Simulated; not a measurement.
# S4K2Cr2, r2SCAN: a self-consistent calculation at fixed positions

Program: an electronic-structure code (development build), plane waves with its own PAW datasets. The cell matches entry 1538538 of the Crystallography Open Database, at 0.988 times its volume per atom.

## Input

Lengths are in Å, energies in eV and positions fractional. Keys for the starting density, mixing and convergence are left out.

```yaml
crystal:
  lattice:
    - [1.80143301, 1.04006118, 7.02382614]
    - [-3.60286602, 2.08012236, 14.04765228]
    - [0.0, -2.08011241, 7.02382614]
  atoms:
    - { symbol: S, position: [0.276, 0.138, 0.276] }
    - { symbol: S, position: [0.276, 0.638, 0.276] }
    - { symbol: S, position: [0.724, 0.362, 0.724] }
    - { symbol: S, position: [0.724, 0.862, 0.724] }
    - { symbol: K, position: [0.5, 0.25, 0.5] }
    - { symbol: K, position: [0.5, 0.75, 0.5] }
    - { symbol: Cr, position: [0.0, 0.0, 0.0] }
    - { symbol: Cr, position: [0.0, 0.5, 0.0] }
kpoints:
  mp_grid: { grid: [6, 3, 6], shift: [0.5, 0.0, 0.5] }
magnetization:
  spin_polarized: true
scf:
  occupations: { method: fermi_dirac }
hamiltonian:
  pseudopotentials: { kind: paw }
  xc: r2scan
total_charge: 1
basis:
  ecutwfc: 500
```

## Result

- Free energy: -13491.0915 eV per cell, -1686.3864 eV per atom (its zero depends on the PAW datasets)
- Energy extrapolated to zero smearing: -13491.0242 eV per cell
- Valence electrons: 69
- k-points at the start of the run: 33
- Spin: collinear
- Total spin moment of the cell: about 5.0 μB

Electrons near each atom are the smooth valence density's integral over a sphere (radii in Å: S 1.32, K 1.40, Cr 1.40). The spheres may overlap, only waves up to 11 Å⁻¹ are summed, and the values aren't ionic charges. The spin moments are the program's own, from other spheres that don't overlap.

| Atom | Electrons | Spin moment, μB |
|---|---|---|
| S 1 | 5.38 | -0.18 |
| S 2 | 5.38 | -0.18 |
| S 3 | 5.38 | -0.18 |
| S 4 | 5.38 | -0.18 |
| K 5 | 7.86 | -0.01 |
| K 6 | 7.86 | -0.01 |
| Cr 7 | 13.32 | 2.66 |
| Cr 8 | 13.32 | 2.66 |

Long-wave Fourier components of the smooth valence density, as its integral over the cell times exp(-iG·r), in electrons:

| h k l | d, Å | Re | Im |
|---|---|---|---|
| 1 2 1 | 7.024 | 19.7 | 0.00 |
| 2 4 2 | 3.512 | 24.2 | 0.00 |
| 0 2 0 | 3.087 | 6.76 | 0.00 |
| 0 0 1 | 3.087 | 6.76 | 0.00 |
| 1 0 0 | 3.087 | 6.76 | 0.00 |
| 0 2 1 | 2.992 | 18.7 | 0.00 |
| 1 2 0 | 2.992 | 18.7 | 0.00 |
| 1 0 1 | 2.992 | 18.7 | 0.00 |
| 1 4 1 | 2.685 | 33.1 | 0.00 |
| 1 2 2 | 2.685 | 33.1 | 0.00 |
| 2 2 1 | 2.685 | 33.1 | 0.00 |
| 2 4 1 | 2.508 | 2.78 | 0.00 |
| 1 4 2 | 2.508 | 2.78 | 0.00 |
| 2 2 2 | 2.508 | 2.78 | 0.00 |

This state isn't known to be the ground state.
